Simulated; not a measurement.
# Co2In2Be2, BLYP: a self-consistent calculation at fixed positions

Program: an electronic-structure code (development build), plane waves with its own PAW datasets. The cell is a known structure type with other elements put in, then strained and with its atoms displaced. It was generated, and needn't be a real material.

## Input

Lengths are in Å, energies in eV and positions fractional. Keys for the starting density, mixing and convergence are left out.

```yaml
crystal:
  lattice:
    - [4.410104, 0.023597, 0.004393]
    - [0.028338, 5.40425, -0.163897]
    - [0.003252, -0.101049, 3.245418]
  atoms:
    - { symbol: Co, position: [0.288999, 0.999309, 0.996955] }
    - { symbol: Co, position: [0.725837, 0.498023, 0.486933] }
    - { symbol: In, position: [0.0376, 0.371688, 0.001485] }
    - { symbol: In, position: [0.967237, 0.875821, 0.494964] }
    - { symbol: Be, position: [0.445279, 0.63847, 0.98758] }
    - { symbol: Be, position: [0.536263, 0.136027, 0.495242] }
kpoints:
  mp_grid: { grid: [4, 4, 6], shift: [0.0, 0.0, 0.5] }
magnetization:
  spin_polarized: false
scf:
  occupations: { method: fermi_dirac }
  lower_state_search: "off"
hamiltonian:
  pseudopotentials: { kind: paw }
  xc: blyp
basis:
  ecutwfc: 420
```

## Result

- Free energy: -21674.8767 eV per cell, -3612.4794 eV per atom (its zero depends on the PAW datasets)
- Energy extrapolated to zero smearing: -21674.8246 eV per cell
- Valence electrons: 64
- k-points at the start of the run: 48
- Spin: not polarised

Electrons near each atom are the smooth valence density's integral over a sphere (radii in Å: Co 1.39, In 1.40, Be 1.31). The spheres may overlap, only waves up to 11 Å⁻¹ are summed, and the values aren't ionic charges.

| Atom | Electrons |
|---|---|
| Co 1 | 17.57 |
| Co 2 | 17.52 |
| In 3 | 12.11 |
| In 4 | 12.01 |
| Be 5 | 2.25 |
| Be 6 | 2.30 |

Long-wave Fourier components of the smooth valence density, as its integral over the cell times exp(-iG·r), in electrons:

| h k l | d, Å | Re | Im |
|---|---|---|---|
| 0 1 0 | 5.396 | 0.22 | -0.31 |
| 1 0 0 | 4.410 | 11.1 | -0.15 |
| 1 1 0 | 3.433 | -3.15 | -23.8 |
| 1 -1 0 | 3.397 | 0.98 | -23.5 |
| 0 0 1 | 3.241 | 0.05 | -1.13 |
| 0 1 -1 | 2.857 | 13.9 | -10.4 |
| 0 1 1 | 2.706 | 13.9 | -7.84 |
| 0 2 0 | 2.698 | 23.6 | 13.3 |
| 1 0 1 | 2.615 | 0.10 | -26.3 |
| 1 0 -1 | 2.608 | -2.32 | -25.9 |
| 1 1 -1 | 2.401 | -11.9 | -8.23 |
| 1 -1 1 | 2.394 | -12.7 | 8.71 |
| 1 1 1 | 2.314 | -12.5 | -8.23 |
| 1 2 0 | 2.313 | -4.33 | 11.8 |

This state isn't known to be the ground state.
